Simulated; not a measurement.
# Ca4C6Li2H2, r2SCAN: a self-consistent calculation at fixed positions

Program: an electronic-structure code (development build), plane waves with its own PAW datasets. The cell is a slab in vacuum. It was generated, and needn't be a real material.

## Input

Lengths are in Å, energies in eV and positions fractional. Keys for the starting density, mixing and convergence are left out.

```yaml
crystal:
  lattice:
    - [6.75781, 0.0, 0.0]
    - [0.103461, -3.61496, 0.0]
    - [0.0, 0.0, 22.71975004]
  atoms:
    - { symbol: Ca, position: [0.179876, 0.494388, 0.47988734] }
    - { symbol: Ca, position: [0.315482, 0.487373, 0.62587617] }
    - { symbol: Ca, position: [0.818642, 0.493313, 0.37412384] }
    - { symbol: Ca, position: [0.682022, 0.496091, 0.52085976] }
    - { symbol: C, position: [0.634263, 0.988573, 0.61440156] }
    - { symbol: C, position: [0.861005, 0.990488, 0.46701751] }
    - { symbol: C, position: [0.361567, 0.999931, 0.5319355] }
    - { symbol: C, position: [0.133414, 0.000452, 0.38600333] }
    - { symbol: C, position: [0.999112, 0.987164, 0.42675819] }
    - { symbol: C, position: [0.501334, 0.994812, 0.57271378] }
    - { symbol: Li, position: [0.99676, 0.987453, 0.57417247] }
    - { symbol: Li, position: [0.505689, 0.992097, 0.42721748] }
    - { symbol: H, position: [0.999277, 0.494753, 0.57371394] }
    - { symbol: H, position: [0.497241, 0.498285, 0.42557145] }
kpoints:
  mp_grid: { grid: [3, 5, 1], shift: [0.5, 0.0, 0.0] }
magnetization:
  spin_polarized: false
scf:
  occupations: { method: cold, width: 0.0282 }
  lower_state_search: "off"
hamiltonian:
  pseudopotentials: { kind: paw }
  xc: r2scan
efield:
  axis: 3
  dipole_correction: true
  amplitude: 0.24
basis:
  ecutwfc: 500
```

## Result

- Free energy: -9237.8509 eV per cell, -659.8465 eV per atom (its zero depends on the PAW datasets)
- Energy extrapolated to zero smearing: -9237.8504 eV per cell
- Valence electrons: 72
- k-points at the start of the run: 8
- Spin: not polarised

Electrons near each atom are the smooth valence density's integral over a sphere (radii in Å: Ca 1.40, C 1.06, Li 1.40, H 0.66). The spheres may overlap, only waves up to 11 Å⁻¹ are summed, and the values aren't ionic charges.

| Atom | Electrons |
|---|---|
| Ca 1 | 8.62 |
| Ca 2 | 8.47 |
| Ca 3 | 8.48 |
| Ca 4 | 8.62 |
| C 5 | 4.07 |
| C 6 | 4.25 |
| C 7 | 4.21 |
| C 8 | 4.09 |
| C 9 | 4.90 |
| C 10 | 4.85 |
| Li 11 | 2.83 |
| Li 12 | 2.83 |
| H 13 | 0.67 |
| H 14 | 0.67 |

Long-wave Fourier components of the smooth valence density, as its integral over the cell times exp(-iG·r), in electrons:

| h k l | d, Å | Re | Im |
|---|---|---|---|
| 0 0 1 | 22.720 | -61.4 | -0.04 |
| 0 0 2 | 11.360 | 35.8 | -0.03 |
| 0 0 3 | 7.573 | -8.67 | 0.10 |
| 1 0 0 | 6.755 | 0.24 | 0.23 |
| 1 0 1 | 6.475 | 5.68 | -10.3 |
| 1 0 -1 | 6.475 | -6.05 | 9.92 |
| 1 0 2 | 5.806 | -7.37 | 15.1 |
| 1 0 -2 | 5.806 | 7.49 | -15.0 |
| 0 0 4 | 5.680 | -7.70 | -0.07 |
| 1 0 3 | 5.041 | 3.51 | -13.1 |
| 1 0 -3 | 5.041 | -3.35 | 13.1 |
| 0 0 5 | 4.544 | 9.37 | 0.01 |
| 1 0 4 | 4.347 | 3.50 | 6.65 |
| 1 0 -4 | 4.347 | -3.84 | -6.75 |

This state isn't known to be the ground state.
